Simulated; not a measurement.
# La2Hg2In2, r2SCAN: a self-consistent calculation at fixed positions

Program: an electronic-structure code (development build), plane waves with its own PAW datasets. The cell is a known structure type with other elements put in, at an estimated volume. It was generated, and needn't be a real material.

## Input

Lengths are in Å, energies in eV and positions fractional. Keys for the starting density, mixing and convergence are left out.

```yaml
crystal:
  lattice:
    - [4.818378, 0.0, 0.0]
    - [-2.409189, 4.172843, 0.0]
    - [0.0, 0.0, 8.812276]
  atoms:
    - { symbol: La, position: [0.0, 0.0, 0.0096] }
    - { symbol: La, position: [0.0, 0.0, 0.5096] }
    - { symbol: Hg, position: [0.3333, 0.6667, 0.25] }
    - { symbol: Hg, position: [0.6666, 0.3333, 0.75] }
    - { symbol: In, position: [0.3333, 0.6667, 0.7773] }
    - { symbol: In, position: [0.6666, 0.3333, 0.2773] }
kpoints:
  mp_grid: { grid: [4, 4, 2], shift: [0.0, 0.0, 0.0] }
magnetization:
  spin_polarized: false
scf:
  occupations: { method: gaussian, width: 0.0344 }
  lower_state_search: "off"
hamiltonian:
  pseudopotentials: { kind: paw }
  xc: r2scan
basis:
  ecutwfc: 500
```

## Result

- Free energy: -51412.1570 eV per cell, -8568.6928 eV per atom (its zero depends on the PAW datasets)
- Energy extrapolated to zero smearing: -51412.1570 eV per cell
- Valence electrons: 88
- k-points at the start of the run: 14
- Spin: not polarised

Electrons near each atom are the smooth valence density's integral over a sphere (radii in Å: La 1.40, Hg 1.40, In 1.40). The spheres may overlap, only waves up to 11 Å⁻¹ are summed, and the values aren't ionic charges.

| Atom | Electrons |
|---|---|
| La 1 | 8.08 |
| La 2 | 8.08 |
| Hg 3 | 18.71 |
| Hg 4 | 18.71 |
| In 5 | 11.58 |
| In 6 | 11.58 |

Long-wave Fourier components of the smooth valence density, as its integral over the cell times exp(-iG·r), in electrons:

| h k l | d, Å | Re | Im |
|---|---|---|---|
| 0 0 2 | 4.406 | -37.5 | 5.11 |
| 0 1 0 | 4.173 | -12.9 | 0.00 |
| 1 0 0 | 4.173 | -12.9 | -0.01 |
| 1 -1 0 | 4.173 | -12.9 | -0.01 |
| 0 1 1 | 3.771 | 10.0 | 2.77 |
| 0 1 -1 | 3.771 | -10.0 | 2.77 |
| 1 0 1 | 3.771 | -10.0 | -2.77 |
| 1 0 -1 | 3.771 | 10.0 | -2.77 |
| 1 -1 1 | 3.771 | 10.0 | 2.77 |
| 1 -1 -1 | 3.771 | -10.0 | 2.77 |
| 0 1 2 | 3.030 | 27.6 | -3.53 |
| 0 1 -2 | 3.030 | 27.6 | 3.53 |
| 1 0 2 | 3.030 | 27.7 | -3.53 |
| 1 0 -2 | 3.030 | 27.7 | 3.54 |

This state isn't known to be the ground state.
